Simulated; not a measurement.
# C2H2, a composed functional: a self-consistent calculation at fixed positions

Program: an electronic-structure code (development build), plane waves with its own PAW datasets. The system is an isolated atom, molecule or cluster in a periodic box.

## Input

Lengths are in Å, energies in eV and positions fractional. Keys for the starting density, mixing and convergence are left out.

```yaml
crystal:
  lattice:
    - [9.201064, 0.0, 0.0]
    - [0.0, 10.191128, 0.0]
    - [0.0, 0.0, 9.050327]
  atoms:
    - { symbol: C, position: [0.53942124, 0.450783683, 0.539580618] }
    - { symbol: C, position: [0.466415992, 0.54745803, 0.467125421] }
    - { symbol: H, position: [0.584311858, 0.37530423, 0.577388393] }
    - { symbol: H, position: [0.415688142, 0.62469577, 0.422611607] }
kpoints:
  mp_grid: { grid: [1, 1, 1], shift: [0.0, 0.0, 0.0] }
magnetization:
  spin_polarized: false
scf:
  occupations: { method: cold, width: 0.0544 }
  lower_state_search: "off"
hamiltonian:
  pseudopotentials: { kind: paw }
  xc: { exchange: { rpw86: 0.23, pbe: 0.77 }, correlation: pbe }
basis:
  ecutwfc: 420
```

## Result

- Free energy: -531.6868 eV per cell, -132.9217 eV per atom (its zero depends on the PAW datasets)
- Energy extrapolated to zero smearing: -531.6868 eV per cell
- Valence electrons: 10
- k-points at the start of the run: 1
- Spin: not polarised

Electrons near each atom are the smooth valence density's integral over a sphere (radii in Å: C 1.06, H 0.66). The spheres may overlap, only waves up to 11 Å⁻¹ are summed, and the values aren't ionic charges.

| Atom | Electrons |
|---|---|
| C 1 | 4.24 |
| C 2 | 4.17 |
| H 3 | 1.05 |
| H 4 | 0.95 |

Long-wave Fourier components of the smooth valence density, as its integral over the cell times exp(-iG·r), in electrons:

| h k l | d, Å | Re | Im |
|---|---|---|---|
| 0 1 0 | 10.191 | -8.70 | -0.05 |
| 1 0 0 | 9.201 | -8.97 | 0.14 |
| 0 0 1 | 9.050 | -8.98 | 0.16 |
| 1 1 0 | 6.829 | 8.82 | -0.09 |
| 1 -1 0 | 6.829 | 6.84 | -0.16 |
| 0 1 1 | 6.767 | 8.78 | -0.11 |
| 0 1 -1 | 6.767 | 6.89 | 0.18 |
| 1 0 1 | 6.452 | 7.37 | -0.26 |
| 1 0 -1 | 6.452 | 8.76 | 0.02 |
| 1 1 1 | 5.452 | -8.21 | 0.23 |
| 1 1 -1 | 5.452 | -7.67 | -0.06 |
| 1 -1 1 | 5.452 | -4.80 | 0.23 |
| 1 -1 -1 | 5.452 | -7.58 | 0.03 |
| 0 2 0 | 5.096 | 5.61 | 0.07 |

This state isn't known to be the ground state.
